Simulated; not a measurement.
# Dy2Pd6B2, PBE: a self-consistent calculation at fixed positions

Program: an electronic-structure code (development build), plane waves with its own PAW datasets. The cell is strained, with displaced atoms. It was generated, and needn't be a real material.

## Input

Lengths are in Å, energies in eV and positions fractional. Keys for the starting density, mixing and convergence are left out.

```yaml
crystal:
  lattice:
    - [4.183253, 0.026771, -4.189091]
    - [0.010021, 4.162513, -0.01675]
    - [4.184705, -0.006728, 4.190542]
  atoms:
    - { symbol: Dy, position: [0.017312, 0.98197, 0.973472] }
    - { symbol: Dy, position: [0.509336, 0.010642, 0.487284] }
    - { symbol: Pd, position: [0.281918, 0.492282, 0.730191] }
    - { symbol: Pd, position: [0.793439, 0.550372, 0.210712] }
    - { symbol: Pd, position: [0.96897, 0.041881, 0.551546] }
    - { symbol: Pd, position: [0.49999, 0.064666, 0.023242] }
    - { symbol: Pd, position: [0.245044, 0.533377, 0.218731] }
    - { symbol: Pd, position: [0.755655, 0.470477, 0.763245] }
    - { symbol: B, position: [0.014397, 0.518572, 0.511905] }
    - { symbol: B, position: [0.537065, 0.553627, 0.013241] }
kpoints:
  mp_grid: { grid: [3, 4, 3], shift: [0.5, 0.5, 0.5] }
magnetization:
  spin_polarized: false
scf:
  occupations: { method: fermi_dirac }
  lower_state_search: "off"
hamiltonian:
  pseudopotentials: { kind: paw }
  xc: pbe
basis:
  ecutwfc: 420
```

## Result

- Free energy: -63355.8656 eV per cell, -6335.5866 eV per atom (its zero depends on the PAW datasets)
- Energy extrapolated to zero smearing: -63355.0220 eV per cell
- Valence electrons: 154
- k-points at the start of the run: 18
- Spin: not polarised

Electrons near each atom are the smooth valence density's integral over a sphere (radii in Å: Dy 1.40, Pd 1.40, B 1.15). The spheres may overlap, only waves up to 11 Å⁻¹ are summed, and the values aren't ionic charges.

| Atom | Electrons |
|---|---|
| Dy 1 | 18.20 |
| Dy 2 | 18.02 |
| Pd 3 | 17.59 |
| Pd 4 | 17.74 |
| Pd 5 | 17.74 |
| Pd 6 | 17.68 |
| Pd 7 | 17.59 |
| Pd 8 | 17.79 |
| B 9 | 3.22 |
| B 10 | 3.53 |

Long-wave Fourier components of the smooth valence density, as its integral over the cell times exp(-iG·r), in electrons:

| h k l | d, Å | Re | Im |
|---|---|---|---|
| 0 0 1 | 5.922 | 6.86 | 4.85 |
| 1 0 0 | 5.920 | 1.90 | 2.29 |
| 1 0 -1 | 4.190 | 2.03 | -5.16 |
| 1 0 1 | 4.184 | -0.95 | 3.13 |
| 0 1 0 | 4.162 | -2.09 | -3.64 |
| 1 1 0 | 3.420 | -0.08 | 7.39 |
| 0 1 -1 | 3.409 | -14.5 | 0.10 |
| 0 1 1 | 3.402 | 4.41 | 4.63 |
| 1 -1 0 | 3.390 | -2.74 | -2.82 |
| 1 1 -1 | 2.965 | 1.74 | -15.5 |
| 0 0 2 | 2.961 | 3.77 | -15.5 |
| 2 0 0 | 2.960 | 5.95 | 9.91 |
| 1 1 1 | 2.958 | 7.39 | 16.0 |
| 1 -1 1 | 2.944 | 4.06 | -4.61 |

This state isn't known to be the ground state.
